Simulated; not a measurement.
# SnSi2O6Mg, PBE: a self-consistent calculation at fixed positions

Program: an electronic-structure code (development build), plane waves with its own PAW datasets. The cell is a known structure type with other elements put in, at an estimated volume. It was generated, and needn't be a real material.

## Input

Lengths are in Å, energies in eV and positions fractional. Keys for the starting density, mixing and convergence are left out.

```yaml
crystal:
  lattice:
    - [2.466377, 4.271888, 0.0]
    - [-2.466377, 4.271888, 0.0]
    - [-2.466377, 1.423959, 5.215357]
  atoms:
    - { symbol: Sn, position: [0.5, 0.0, 0.5] }
    - { symbol: Si, position: [0.27, 0.46, 0.81] }
    - { symbol: Si, position: [0.73, 0.54, 0.19] }
    - { symbol: O, position: [0.524, 0.243, 0.735] }
    - { symbol: O, position: [0.233, 0.789, 0.735] }
    - { symbol: O, position: [0.978, 0.498, 0.735] }
    - { symbol: O, position: [0.476, 0.757, 0.265] }
    - { symbol: O, position: [0.767, 0.211, 0.265] }
    - { symbol: O, position: [0.022, 0.502, 0.265] }
    - { symbol: Mg, position: [0.0, 0.0, 0.0] }
kpoints:
  mp_grid: { grid: [5, 5, 4], shift: [0.0, 0.0, 0.0] }
magnetization:
  spin_polarized: false
scf:
  occupations: { method: cold, width: 0.1755 }
  lower_state_search: "off"
hamiltonian:
  pseudopotentials: { kind: paw }
  xc: pbe
basis:
  ecutwfc: 420
```

## Result

- Free energy: -12620.2222 eV per cell, -1262.0222 eV per atom (its zero depends on the PAW datasets)
- Energy extrapolated to zero smearing: -12620.2222 eV per cell
- Valence electrons: 68
- k-points at the start of the run: 51
- Spin: not polarised

Electrons near each atom are the smooth valence density's integral over a sphere (radii in Å: Sn 1.40, Si 1.40, O 0.95, Mg 1.40). The spheres may overlap, only waves up to 11 Å⁻¹ are summed, and the values aren't ionic charges.

| Atom | Electrons |
|---|---|
| Sn 1 | 12.33 |
| Si 2 | 9.92 |
| Si 3 | 9.92 |
| O 4 | 6.02 |
| O 5 | 6.02 |
| O 6 | 6.02 |
| O 7 | 6.02 |
| O 8 | 6.02 |
| O 9 | 6.02 |
| Mg 10 | 9.06 |

Long-wave Fourier components of the smooth valence density, as its integral over the cell times exp(-iG·r), in electrons:

| h k l | d, Å | Re | Im |
|---|---|---|---|
| 0 0 1 | 5.215 | -4.12 | 0.00 |
| 1 0 0 | 4.121 | -1.40 | 0.00 |
| 1 1 0 | 4.121 | -1.40 | 0.00 |
| 0 1 1 | 4.121 | -1.40 | 0.00 |
| 0 1 0 | 3.749 | 6.85 | 0.00 |
| 1 0 -1 | 3.749 | 6.85 | 0.00 |
| 1 1 1 | 3.749 | 6.85 | 0.00 |
| 0 1 2 | 2.885 | 22.7 | 0.00 |
| 1 0 1 | 2.885 | 22.7 | 0.00 |
| 1 1 -1 | 2.885 | 22.7 | 0.00 |
| 0 0 2 | 2.608 | -11.9 | 0.00 |
| 0 1 -1 | 2.524 | -0.85 | 0.00 |
| 1 0 -2 | 2.524 | -0.85 | 0.00 |
| 1 1 2 | 2.524 | -0.85 | 0.00 |

This state isn't known to be the ground state.
